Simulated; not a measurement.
# W2O4, PBE +U: a self-consistent calculation at fixed positions

Program: an electronic-structure code (development build), plane waves with its own PAW datasets. The cell is a known structure type with other elements put in, at an estimated volume. It was generated, and needn't be a real material.

## Input

Lengths are in Å, energies in eV and positions fractional. Keys for the starting density, mixing and convergence are left out.

```yaml
crystal:
  lattice:
    - [4.81362844, 0.0, 0.0]
    - [0.0, 4.81362844, 0.0]
    - [0.0, 0.0, 3.16424672]
  atoms:
    - { symbol: W, position: [0.0, 0.0, 0.0], spin: 2.0 }
    - { symbol: W, position: [0.5, 0.5, 0.5], spin: 2.0 }
    - { symbol: O, position: [0.304, 0.304, 0.0] }
    - { symbol: O, position: [0.696, 0.696, 0.0] }
    - { symbol: O, position: [0.804, 0.196, 0.5] }
    - { symbol: O, position: [0.196, 0.804, 0.5] }
kpoints:
  mp_grid: { grid: [4, 4, 6], shift: [0.0, 0.0, 0.5] }
magnetization:
  spin_polarized: true
scf:
  occupations: { method: gaussian, width: 0.0152 }
hamiltonian:
  pseudopotentials: { kind: paw }
  xc: pbe
  hubbard:
    projectors: all-electron-ortho-atomic
    sites: [{ species: W, l: d, u_eff: 2.56 }]
basis:
  ecutwfc: 420
```

## Result

- Free energy: -23034.5934 eV per cell, -3839.0989 eV per atom (its zero depends on the PAW datasets)
- Energy extrapolated to zero smearing: -23034.5932 eV per cell
- Valence electrons: 52
- k-points at the start of the run: 18
- Spin: collinear
- Total spin moment of the cell: about 4.0 μB

Electrons near each atom are the smooth valence density's integral over a sphere (radii in Å: W 1.40, O 0.95). The spheres may overlap, only waves up to 11 Å⁻¹ are summed, and the values aren't ionic charges. The spin moments are the program's own, from other spheres that don't overlap.

| Atom | Electrons | Spin moment, μB |
|---|---|---|
| W 1 | 12.59 | 1.09 |
| W 2 | 12.59 | 1.09 |
| O 3 | 5.77 | -0.03 |
| O 4 | 5.77 | -0.03 |
| O 5 | 5.77 | -0.03 |
| O 6 | 5.77 | -0.03 |

Long-wave Fourier components of the smooth valence density, as its integral over the cell times exp(-iG·r), in electrons:

| h k l | d, Å | Re | Im |
|---|---|---|---|
| 1 1 0 | 3.404 | 18.4 | 0.00 |
| 1 -1 0 | 3.404 | 18.4 | 0.00 |
| 0 1 1 | 2.644 | 6.96 | 0.00 |
| 0 1 -1 | 2.644 | 6.96 | 0.00 |
| 1 0 1 | 2.644 | 6.96 | 0.00 |
| 1 0 -1 | 2.644 | 6.96 | 0.00 |
| 0 2 0 | 2.407 | -0.66 | 0.00 |
| 2 0 0 | 2.407 | -0.66 | 0.00 |
| 1 1 1 | 2.317 | -12.8 | 0.00 |
| 1 1 -1 | 2.317 | -12.8 | 0.00 |
| 1 -1 1 | 2.317 | 12.8 | 0.00 |
| 1 -1 -1 | 2.317 | 12.8 | 0.00 |
| 1 2 0 | 2.153 | 7.94 | 0.00 |
| 1 -2 0 | 2.153 | -7.94 | 0.00 |

This state isn't known to be the ground state.
